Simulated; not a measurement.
# Ge2Ag2Ba, PBE: a self-consistent calculation at fixed positions

Program: an electronic-structure code (development build), plane waves with its own PAW datasets. The cell is strained, with displaced atoms. It was generated, and needn't be a real material.

## Input

Lengths are in Å, energies in eV and positions fractional. Keys for the starting density, mixing and convergence are left out.

```yaml
crystal:
  lattice:
    - [-0.00052, 4.630639, -0.023953]
    - [4.580622, -0.00052, 0.012233]
    - [2.275774, 2.343013, -5.506121]
  atoms:
    - { symbol: Ge, position: [0.369259, 0.368601, 0.25998] }
    - { symbol: Ge, position: [0.637696, 0.61514, 0.755253] }
    - { symbol: Ag, position: [0.75027, 0.275484, 0.505318] }
    - { symbol: Ag, position: [0.245988, 0.729876, 0.514532] }
    - { symbol: Ba, position: [0.010501, 0.011297, 0.984149] }
kpoints:
  mp_grid: { grid: [4, 4, 4], shift: [0.0, 0.0, 0.0] }
magnetization:
  spin_polarized: false
scf:
  occupations: { method: fermi_dirac, width: 0.0189 }
  lower_state_search: "off"
hamiltonian:
  pseudopotentials: { kind: paw }
  xc: pbe
basis:
  ecutwfc: 420
```

## Result

- Free energy: -29722.2117 eV per cell, -5944.4423 eV per atom (its zero depends on the PAW datasets)
- Energy extrapolated to zero smearing: -29722.2108 eV per cell
- Valence electrons: 76
- k-points at the start of the run: 36
- Spin: not polarised

Electrons near each atom are the smooth valence density's integral over a sphere (radii in Å: Ge 1.40, Ag 1.40, Ba 1.40). The spheres may overlap, only waves up to 11 Å⁻¹ are summed, and the values aren't ionic charges.

| Atom | Electrons |
|---|---|
| Ge 1 | 12.85 |
| Ge 2 | 12.91 |
| Ag 3 | 18.15 |
| Ag 4 | 18.16 |
| Ba 5 | 7.37 |

Long-wave Fourier components of the smooth valence density, as its integral over the cell times exp(-iG·r), in electrons:

| h k l | d, Å | Re | Im |
|---|---|---|---|
| 0 0 1 | 5.500 | -26.7 | 2.79 |
| 1 0 1 | 4.284 | -10.7 | 1.34 |
| 1 0 0 | 4.252 | -9.20 | -0.03 |
| 0 1 0 | 4.237 | -15.1 | -1.15 |
| 0 1 1 | 4.221 | -6.67 | -0.17 |
| 1 -1 0 | 3.257 | -2.46 | -2.21 |
| 1 1 1 | 3.256 | -2.34 | 1.26 |
| 1 0 2 | 2.889 | 14.9 | -0.98 |
| 0 1 -1 | 2.870 | 20.5 | 0.98 |
| 1 0 -1 | 2.860 | 16.2 | -0.21 |
| 0 1 2 | 2.855 | 14.8 | 0.07 |
| 1 -1 1 | 2.816 | 27.7 | -0.61 |
| 1 1 2 | 2.806 | 27.0 | -2.93 |
| 1 1 0 | 2.798 | 25.7 | -0.55 |

This state isn't known to be the ground state.
